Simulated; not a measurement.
# S6Au2Tl2, r2SCAN: a self-consistent calculation at fixed positions

Program: an electronic-structure code (development build), plane waves with its own PAW datasets. The cell is a known structure type with other elements put in, at an estimated volume. It was generated, and needn't be a real material.

## Input

Lengths are in Å, energies in eV and positions fractional. Keys for the starting density, mixing and convergence are left out.

```yaml
crystal:
  lattice:
    - [0.0, 6.838746, 0.0]
    - [3.935355, -3.419373, 4.474655]
    - [3.935355, 3.419373, -4.474655]
  atoms:
    - { symbol: S, position: [0.5, 0.3051, 0.3051] }
    - { symbol: S, position: [0.5, 0.6949, 0.6949] }
    - { symbol: Au, position: [0.3372, 0.3372, 0.6628] }
    - { symbol: Au, position: [0.6628, 0.6628, 0.3372] }
    - { symbol: Tl, position: [0.0, 0.7351, 0.7351] }
    - { symbol: Tl, position: [0.0, 0.2649, 0.2649] }
    - { symbol: S, position: [0.4647, 0.222, 0.778] }
    - { symbol: S, position: [0.9793, 0.222, 0.778] }
    - { symbol: S, position: [0.5353, 0.778, 0.222] }
    - { symbol: S, position: [0.0207, 0.778, 0.222] }
kpoints:
  mp_grid: { grid: [4, 3, 3], shift: [0.0, 0.5, 0.5] }
magnetization:
  spin_polarized: false
scf:
  occupations: { method: methfessel_paxton, width: 0.0175 }
  lower_state_search: "off"
hamiltonian:
  pseudopotentials: { kind: paw }
  xc: r2scan
basis:
  ecutwfc: 500
```

## Result

- Free energy: -54666.8728 eV per cell, -5466.6873 eV per atom (its zero depends on the PAW datasets)
- Energy extrapolated to zero smearing: -54666.8728 eV per cell
- Valence electrons: 100
- k-points at the start of the run: 14
- Spin: not polarised

Electrons near each atom are the smooth valence density's integral over a sphere (radii in Å: S 1.32, Au 1.40, Tl 1.40). The spheres may overlap, only waves up to 11 Å⁻¹ are summed, and the values aren't ionic charges.

| Atom | Electrons |
|---|---|
| S 1 | 5.82 |
| S 2 | 5.82 |
| Au 3 | 19.31 |
| Au 4 | 19.31 |
| Tl 5 | 11.13 |
| Tl 6 | 11.13 |
| S 7 | 5.83 |
| S 8 | 5.83 |
| S 9 | 5.83 |
| S 10 | 5.83 |

Long-wave Fourier components of the smooth valence density, as its integral over the cell times exp(-iG·r), in electrons:

| h k l | d, Å | Re | Im |
|---|---|---|---|
| 0 0 1 | 5.910 | -18.9 | 0.00 |
| 0 1 0 | 5.910 | -18.9 | 0.00 |
| 1 0 0 | 5.434 | -5.08 | 0.00 |
| 1 -1 1 | 5.434 | -5.06 | 0.00 |
| 1 0 1 | 5.162 | 33.4 | 0.00 |
| 1 -1 0 | 5.162 | 33.4 | 0.00 |
| 0 1 -1 | 4.475 | -2.25 | 0.00 |
| 0 1 1 | 3.935 | 19.8 | 0.00 |
| 2 -1 1 | 3.419 | 34.5 | 0.00 |
| 1 0 -1 | 3.381 | -11.5 | 0.00 |
| 1 1 0 | 3.381 | -11.5 | 0.00 |
| 1 -2 1 | 3.381 | -11.5 | 0.00 |
| 1 -1 2 | 3.381 | -11.5 | 0.00 |
| 1 0 2 | 3.187 | -22.5 | 0.00 |

This state isn't known to be the ground state.
